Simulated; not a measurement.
# SbMgCu, PBE with spin-orbit coupling: a self-consistent calculation at fixed positions

Program: an electronic-structure code (development build), plane waves with its own PAW datasets. The cell matches entry 1536177 of the Crystallography Open Database, at 0.972 times its volume per atom.

## Input

Lengths are in Å, energies in eV and positions fractional. Keys for the starting density, mixing and convergence are left out.

```yaml
crystal:
  lattice:
    - [0.0, 3.055251, 3.055251]
    - [3.055251, 0.0, 3.055251]
    - [3.055251, 3.055251, 0.0]
  atoms:
    - { symbol: Sb, position: [0.0, 0.0, 0.0] }
    - { symbol: Mg, position: [0.5, 0.5, 0.5] }
    - { symbol: Cu, position: [0.25, 0.25, 0.25] }
kpoints:
  mp_grid: { grid: [5, 5, 5], shift: [0.0, 0.0, 0.0] }
magnetization:
  noncollinear: true
  spin_orbit: true
scf:
  occupations: { method: fermi_dirac, width: 0.0109 }
hamiltonian:
  pseudopotentials: { kind: paw_fr }
  xc: pbe
basis:
  ecutwfc: 420
```

## Result

- Free energy: -15036.9949 eV per cell, -5012.3316 eV per atom (its zero depends on the PAW datasets)
- Energy extrapolated to zero smearing: -15036.9945 eV per cell
- Valence electrons: 44
- k-points at the start of the run: 10
- Spin: spinor wavefunctions, with every site's spin moment under 0.01 μB

Electrons near each atom are the smooth valence density's integral over a sphere (radii in Å: Sb 1.40, Mg 1.40, Cu 1.40). The spheres may overlap, only waves up to 11 Å⁻¹ are summed, and the values aren't ionic charges.

| Atom | Electrons |
|---|---|
| Sb 1 | 13.32 |
| Mg 2 | 9.05 |
| Cu 3 | 18.74 |

Long-wave Fourier components of the smooth valence density, as its integral over the cell times exp(-iG·r), in electrons:

| h k l | d, Å | Re | Im |
|---|---|---|---|
| 1 1 1 | 3.528 | 2.50 | 15.6 |
| 0 0 1 | 3.528 | 2.50 | -15.6 |
| 0 1 0 | 3.528 | 2.50 | -15.6 |
| 1 0 0 | 3.528 | 2.50 | -15.6 |
| 0 1 1 | 3.055 | 1.47 | 0.00 |
| 1 0 1 | 3.055 | 1.47 | 0.00 |
| 1 1 0 | 3.055 | 1.47 | 0.00 |
| 1 1 2 | 2.160 | 24.4 | 0.00 |
| 1 -1 0 | 2.160 | 24.4 | 0.00 |
| 0 1 -1 | 2.160 | 24.4 | 0.00 |
| 1 0 -1 | 2.160 | 24.4 | 0.00 |
| 1 2 1 | 2.160 | 24.4 | 0.00 |
| 2 1 1 | 2.160 | 24.4 | 0.00 |
| 0 1 2 | 1.842 | -0.20 | 10.5 |

This state isn't known to be the ground state.
